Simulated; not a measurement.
# Zr2O8Si2, a composed functional: a self-consistent calculation at fixed positions

Program: an electronic-structure code (development build), plane waves with its own PAW datasets. The cell is a known structure type with other elements put in, then strained and with its atoms displaced. It was generated, and needn't be a real material.

## Input

Lengths are in Å, energies in eV and positions fractional. Keys for the starting density, mixing and convergence are left out.

```yaml
crystal:
  lattice:
    - [-0.079834, 4.561669, -0.080024]
    - [4.706726, -0.079834, -0.023847]
    - [2.339297, 2.327668, -5.138601]
  atoms:
    - { symbol: Zr, position: [0.512591, 0.472855, 0.026854] }
    - { symbol: Zr, position: [0.260026, 0.748496, 0.48566] }
    - { symbol: O, position: [0.264573, 0.375224, 0.813032] }
    - { symbol: O, position: [0.121239, 0.148809, 0.293819] }
    - { symbol: O, position: [0.928314, 0.823805, 0.841781] }
    - { symbol: O, position: [0.595976, 0.516846, 0.312665] }
    - { symbol: O, position: [0.467411, 0.834878, 0.710121] }
    - { symbol: O, position: [0.654701, 0.100479, 0.150039] }
    - { symbol: O, position: [0.858221, 0.43748, 0.654725] }
    - { symbol: O, position: [0.154427, 0.737967, 0.175127] }
    - { symbol: Si, position: [0.031549, 0.022562, 0.000359] }
    - { symbol: Si, position: [0.68021, 0.261012, 0.501993] }
kpoints:
  mp_grid: { grid: [5, 4, 4], shift: [0.5, 0.5, 0.5] }
magnetization:
  spin_polarized: false
scf:
  occupations: { method: fermi_dirac, width: 0.0444 }
  lower_state_search: "off"
hamiltonian:
  pseudopotentials: { kind: paw }
  xc: { exchange: rpw86, correlation: lyp }
basis:
  ecutwfc: 420
```

## Result

- Free energy: -14340.7169 eV per cell, -1195.0597 eV per atom (its zero depends on the PAW datasets)
- Energy extrapolated to zero smearing: -14340.7169 eV per cell
- Valence electrons: 80
- k-points at the start of the run: 40
- Spin: not polarised

Electrons near each atom are the smooth valence density's integral over a sphere (radii in Å: Zr 1.40, O 0.95, Si 1.40). The spheres may overlap, only waves up to 11 Å⁻¹ are summed, and the values aren't ionic charges.

| Atom | Electrons |
|---|---|
| Zr 1 | 11.01 |
| Zr 2 | 10.75 |
| O 3 | 5.99 |
| O 4 | 5.89 |
| O 5 | 5.90 |
| O 6 | 6.13 |
| O 7 | 5.84 |
| O 8 | 6.03 |
| O 9 | 5.90 |
| O 10 | 5.98 |
| Si 11 | 6.42 |
| Si 12 | 5.41 |

Long-wave Fourier components of the smooth valence density, as the integral over the cell of the density times exp(-iG·r), in electrons:

| h k l | d, Å | Re | Im |
|---|---|---|---|
| 0 0 1 | 5.084 | 2.77 | -2.36 |
| 0 1 1 | 4.288 | -4.45 | -7.86 |
| 0 1 0 | 4.252 | -8.00 | 6.59 |
| 1 0 1 | 4.214 | -3.94 | 6.80 |
| 1 0 0 | 4.106 | -5.24 | -6.48 |
| 1 -1 0 | 3.332 | 0.31 | -2.71 |
| 1 1 1 | 3.218 | 0.44 | 1.29 |
| 1 -1 1 | 2.809 | 7.30 | -2.30 |
| 1 0 2 | 2.766 | 1.04 | 3.22 |
| 0 1 2 | 2.764 | -3.40 | 1.72 |
| 1 -1 -1 | 2.764 | 15.0 | 0.35 |
| 1 1 2 | 2.760 | 9.90 | 2.11 |
| 0 1 -1 | 2.736 | 3.50 | -1.00 |
| 1 1 0 | 2.680 | 12.4 | -0.37 |

This state isn't known to be the ground state.
